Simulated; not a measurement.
# TiS2Li, PBE +U: a self-consistent calculation at fixed positions

Program: an electronic-structure code (development build), plane waves with its own PAW datasets. The cell is strained, with displaced atoms. It was generated, and needn't be a real material.

## Input

Lengths are in Å, energies in eV and positions fractional. Keys for the starting density, mixing and convergence are left out.

```yaml
crystal:
  lattice:
    - [1.668289, 2.819145, -0.060086]
    - [-1.765782, 2.875432, -0.003081]
    - [-0.101979, -0.065241, 6.360195]
  atoms:
    - { symbol: Ti, position: [0.953328, 0.995175, 0.994063] }
    - { symbol: S, position: [0.359423, 0.354319, 0.236415] }
    - { symbol: S, position: [0.651324, 0.676372, 0.762852] }
    - { symbol: Li, position: [0.016772, 0.97874, 0.493323] }
kpoints:
  mp_grid: { grid: [6, 6, 3], shift: [0.0, 0.0, 0.0] }
magnetization:
  spin_polarized: true
scf:
  occupations: { method: gaussian, width: 0.2015 }
hamiltonian:
  pseudopotentials: { kind: paw }
  xc: pbe
  hubbard:
    projectors: all-electron-ortho-atomic
    sites:
      - { species: Ti, l: d, u_eff: 3.97 }
      - { species: S, l: p, u_eff: 0.0 }
    v: [{ species: [Ti, S], l: [d, p], v: 0.21, r_cut: 2.733 }]
basis:
  ecutwfc: 420
```

## Result

- Free energy: -4510.8246 eV per cell, -1127.7061 eV per atom (its zero depends on the PAW datasets)
- Energy extrapolated to zero smearing: -4510.8245 eV per cell
- Valence electrons: 27
- k-points at the start of the run: 56
- Spin: collinear
- Total spin moment of the cell: about 1.0 μB

Electrons near each atom are the smooth valence density's integral over a sphere (radii in Å: Ti 1.40, S 1.32, Li 1.40). The spheres may overlap, only waves up to 11 Å⁻¹ are summed, and the values aren't ionic charges. The spin moments are the program's own, from other spheres that don't overlap.

| Atom | Electrons | Spin moment, μB |
|---|---|---|
| Ti 1 | 11.09 | 0.76 |
| S 2 | 5.53 | -0.02 |
| S 3 | 5.57 | -0.02 |
| Li 4 | 2.84 | 0.00 |

Long-wave Fourier components of the smooth valence density, as its integral over the cell times exp(-iG·r), in electrons:

| h k l | d, Å | Re | Im |
|---|---|---|---|
| 0 0 1 | 6.356 | 8.71 | 0.27 |
| 0 0 2 | 3.178 | 3.59 | 0.71 |
| 0 1 0 | 2.984 | 6.26 | 0.76 |
| 1 0 0 | 2.895 | 5.47 | 1.97 |
| 1 1 0 | 2.846 | 6.66 | 2.49 |
| 0 1 1 | 2.719 | 1.01 | 0.53 |
| 0 1 -1 | 2.683 | 8.29 | -0.54 |
| 1 0 -1 | 2.675 | 7.82 | 1.83 |
| 1 1 -1 | 2.619 | 0.53 | 2.40 |
| 1 0 1 | 2.597 | 0.99 | 2.34 |
| 1 1 1 | 2.576 | 7.78 | 1.67 |
| 0 1 2 | 2.194 | 7.84 | 0.84 |
| 1 0 -2 | 2.183 | 8.55 | 0.76 |
| 0 1 -2 | 2.157 | 8.31 | -0.33 |

This state isn't known to be the ground state.
